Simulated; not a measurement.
# BeSe, BLYP: a self-consistent calculation at fixed positions

Program: an electronic-structure code (development build), plane waves with its own PAW datasets. The cell is a known structure type with other elements put in, at an estimated volume. It was generated, and needn't be a real material.

## Input

Lengths are in Å, energies in eV and positions fractional. Keys for the starting density, mixing and convergence are left out.

```yaml
crystal:
  lattice:
    - [0.0, 2.578487, 2.578487]
    - [2.578487, 0.0, 2.578487]
    - [2.578487, 2.578487, 0.0]
  atoms:
    - { symbol: Be, position: [0.0, 0.0, 0.0] }
    - { symbol: Se, position: [0.25, 0.25, 0.25] }
kpoints:
  mp_grid: { grid: [6, 6, 6], shift: [0.0, 0.0, 0.0] }
magnetization:
  spin_polarized: false
scf:
  occupations: { method: fermi_dirac }
  lower_state_search: "off"
hamiltonian:
  pseudopotentials: { kind: paw }
  xc: blyp
basis:
  ecutwfc: 420
```

## Result

- Free energy: -5574.8608 eV per cell, -2787.4304 eV per atom (its zero depends on the PAW datasets)
- Energy extrapolated to zero smearing: -5574.8608 eV per cell
- Valence electrons: 18
- k-points at the start of the run: 16
- Spin: not polarised

Electrons near each atom are the smooth valence density's integral over a sphere (radii in Å: Be 1.31, Se 1.40). The spheres may overlap, only waves up to 11 Å⁻¹ are summed, and the values aren't ionic charges.

| Atom | Electrons |
|---|---|
| Be 1 | 2.13 |
| Se 2 | 15.28 |

Long-wave Fourier components of the smooth valence density, as its integral over the cell times exp(-iG·r), in electrons:

| h k l | d, Å | Re | Im |
|---|---|---|---|
| 0 0 1 | 2.977 | 0.55 | -10.9 |
| 0 1 0 | 2.977 | 0.55 | -10.9 |
| 1 0 0 | 2.977 | 0.55 | -10.9 |
| 1 1 1 | 2.977 | 0.55 | 10.9 |
| 0 1 1 | 2.579 | -9.48 | 0.00 |
| 1 0 1 | 2.579 | -9.48 | 0.00 |
| 1 1 0 | 2.579 | -9.48 | 0.00 |
| 0 1 -1 | 1.823 | 7.05 | 0.00 |
| 1 0 -1 | 1.823 | 7.05 | 0.00 |
| 1 1 2 | 1.823 | 7.05 | 0.00 |
| 1 2 1 | 1.823 | 7.05 | 0.00 |
| 1 -1 0 | 1.823 | 7.05 | 0.00 |
| 2 1 1 | 1.823 | 7.05 | 0.00 |
| 0 1 2 | 1.555 | -0.11 | 5.81 |

This state isn't known to be the ground state.
